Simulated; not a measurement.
# Cd6S8P2, PBE: a self-consistent calculation at fixed positions

Program: an electronic-structure code (development build), plane waves with its own PAW datasets. The cell is a known structure type with other elements put in, then strained and with its atoms displaced. It was generated, and needn't be a real material.

## Input

Lengths are in Å, energies in eV and positions fractional. Keys for the starting density, mixing and convergence are left out.

```yaml
crystal:
  lattice:
    - [7.944452, -0.023547, 0.00957]
    - [-0.021117, 7.160991, 0.061702]
    - [0.008142, 0.058535, 6.631872]
  atoms:
    - { symbol: Cd, position: [0.984343, 0.649464, 0.119169] }
    - { symbol: Cd, position: [0.49433, 0.370376, 0.61847] }
    - { symbol: S, position: [0.997574, 0.29615, 0.270996] }
    - { symbol: S, position: [0.501293, 0.67819, 0.735539] }
    - { symbol: S, position: [0.993652, 0.57341, 0.729007] }
    - { symbol: S, position: [0.476587, 0.420713, 0.250738] }
    - { symbol: S, position: [0.71886, 0.840183, 0.228324] }
    - { symbol: S, position: [0.781637, 0.177477, 0.682887] }
    - { symbol: S, position: [0.2632, 0.858367, 0.185744] }
    - { symbol: S, position: [0.208016, 0.163805, 0.71582] }
    - { symbol: Cd, position: [0.712222, 0.213171, 0.084971] }
    - { symbol: Cd, position: [0.798786, 0.790325, 0.568571] }
    - { symbol: Cd, position: [0.304673, 0.174326, 0.070747] }
    - { symbol: Cd, position: [0.228175, 0.778168, 0.559052] }
    - { symbol: P, position: [0.000734, 0.319049, 0.603933] }
    - { symbol: P, position: [0.51585, 0.708355, 0.0773] }
kpoints:
  mp_grid: { grid: [3, 3, 3], shift: [0.0, 0.5, 0.5] }
magnetization:
  spin_polarized: false
scf:
  occupations: { method: fermi_dirac }
  lower_state_search: "off"
hamiltonian:
  pseudopotentials: { kind: paw }
  xc: pbe
basis:
  ecutwfc: 420
```

## Result

- Free energy: -58255.0168 eV per cell, -3640.9385 eV per atom (its zero depends on the PAW datasets)
- Energy extrapolated to zero smearing: -58254.8925 eV per cell
- Valence electrons: 178
- k-points at the start of the run: 14
- Spin: not polarised

Electrons near each atom are the smooth valence density's integral over a sphere (radii in Å: Cd 1.40, S 1.32, P 1.39). The spheres may overlap, only waves up to 11 Å⁻¹ are summed, and the values aren't ionic charges.

| Atom | Electrons |
|---|---|
| Cd 1 | 18.66 |
| Cd 2 | 18.81 |
| S 3 | 5.32 |
| S 4 | 5.45 |
| S 5 | 5.59 |
| S 6 | 5.36 |
| S 7 | 5.49 |
| S 8 | 5.41 |
| S 9 | 5.34 |
| S 10 | 5.41 |
| Cd 11 | 18.63 |
| Cd 12 | 18.80 |
| Cd 13 | 18.80 |
| Cd 14 | 18.68 |
| P 15 | 5.33 |
| P 16 | 4.63 |

Long-wave Fourier components of the smooth valence density, as its integral over the cell times exp(-iG·r), in electrons:

| h k l | d, Å | Re | Im |
|---|---|---|---|
| 1 0 0 | 7.944 | -1.59 | 0.96 |
| 0 1 0 | 7.160 | -7.65 | 2.15 |
| 0 0 1 | 6.631 | -3.35 | -2.65 |
| 1 -1 0 | 5.334 | -0.07 | -32.7 |
| 1 1 0 | 5.303 | 0.48 | 25.6 |
| 1 0 1 | 5.097 | 4.45 | -8.27 |
| 1 0 -1 | 5.085 | -0.03 | 9.58 |
| 0 1 1 | 4.908 | 1.43 | -35.2 |
| 0 1 -1 | 4.823 | 11.1 | -24.0 |
| 1 -1 -1 | 4.180 | -12.0 | -22.1 |
| 1 1 1 | 4.171 | -17.6 | 7.60 |
| 1 -1 1 | 4.134 | -21.5 | 4.91 |
| 1 1 -1 | 4.112 | -19.6 | -14.4 |
| 2 0 0 | 3.972 | -16.5 | 11.4 |

This state isn't known to be the ground state.
